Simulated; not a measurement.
# YSi2, PBE: a self-consistent calculation at fixed positions

Program: an electronic-structure code (development build), plane waves with its own PAW datasets. The cell is a known structure type with other elements put in, then strained and with its atoms displaced. It was generated, and needn't be a real material.

## Input

Lengths are in Å, energies in eV and positions fractional. Keys for the starting density, mixing and convergence are left out.

```yaml
crystal:
  lattice:
    - [-0.029485, 3.430765, -0.05747]
    - [3.526331, -0.029485, -0.00202]
    - [1.750901, 1.771136, -4.257312]
  atoms:
    - { symbol: "Y", position: [0.99336, 0.028363, 0.002754] }
    - { symbol: Si, position: [0.356949, 0.336932, 0.319753] }
    - { symbol: Si, position: [0.685117, 0.641191, 0.634093] }
kpoints:
  mp_grid: { grid: [6, 6, 4], shift: [0.5, 0.5, 0.5] }
magnetization:
  spin_polarized: false
scf:
  occupations: { method: fermi_dirac }
  lower_state_search: "off"
hamiltonian:
  pseudopotentials: { kind: paw }
  xc: pbe
basis:
  ecutwfc: 420
```

## Result

- Free energy: -5119.7957 eV per cell, -1706.5986 eV per atom (its zero depends on the PAW datasets)
- Energy extrapolated to zero smearing: -5119.7479 eV per cell
- Valence electrons: 19
- k-points at the start of the run: 72
- Spin: not polarised

Electrons near each atom are the smooth valence density's integral over a sphere (radii in Å: Y 1.40, Si 1.40). The spheres may overlap, only waves up to 11 Å⁻¹ are summed, and the values aren't ionic charges.

| Atom | Electrons |
|---|---|
| Y 1 | 9.32 |
| Si 2 | 3.42 |
| Si 3 | 3.37 |

Long-wave Fourier components of the smooth valence density, as its integral over the cell times exp(-iG·r), in electrons:

| h k l | d, Å | Re | Im |
|---|---|---|---|
| 0 0 1 | 4.226 | 4.98 | -0.50 |
| 0 1 1 | 3.256 | 4.79 | -1.39 |
| 0 1 0 | 3.252 | 4.18 | -1.18 |
| 1 0 1 | 3.215 | 4.63 | 0.13 |
| 1 0 0 | 3.141 | 4.34 | 0.42 |
| 1 -1 0 | 2.479 | 4.99 | 0.66 |
| 1 1 1 | 2.438 | 4.85 | -0.52 |
| 1 0 2 | 2.213 | 3.80 | 0.09 |
| 0 1 2 | 2.203 | 3.66 | -0.52 |
| 0 1 -1 | 2.199 | 3.64 | -0.57 |
| 1 -1 1 | 2.160 | 3.07 | 0.63 |
| 1 0 -1 | 2.142 | 3.42 | 0.09 |
| 1 1 2 | 2.135 | 3.02 | -0.57 |
| 1 -1 -1 | 2.117 | 3.00 | 0.74 |

This state isn't known to be the ground state.
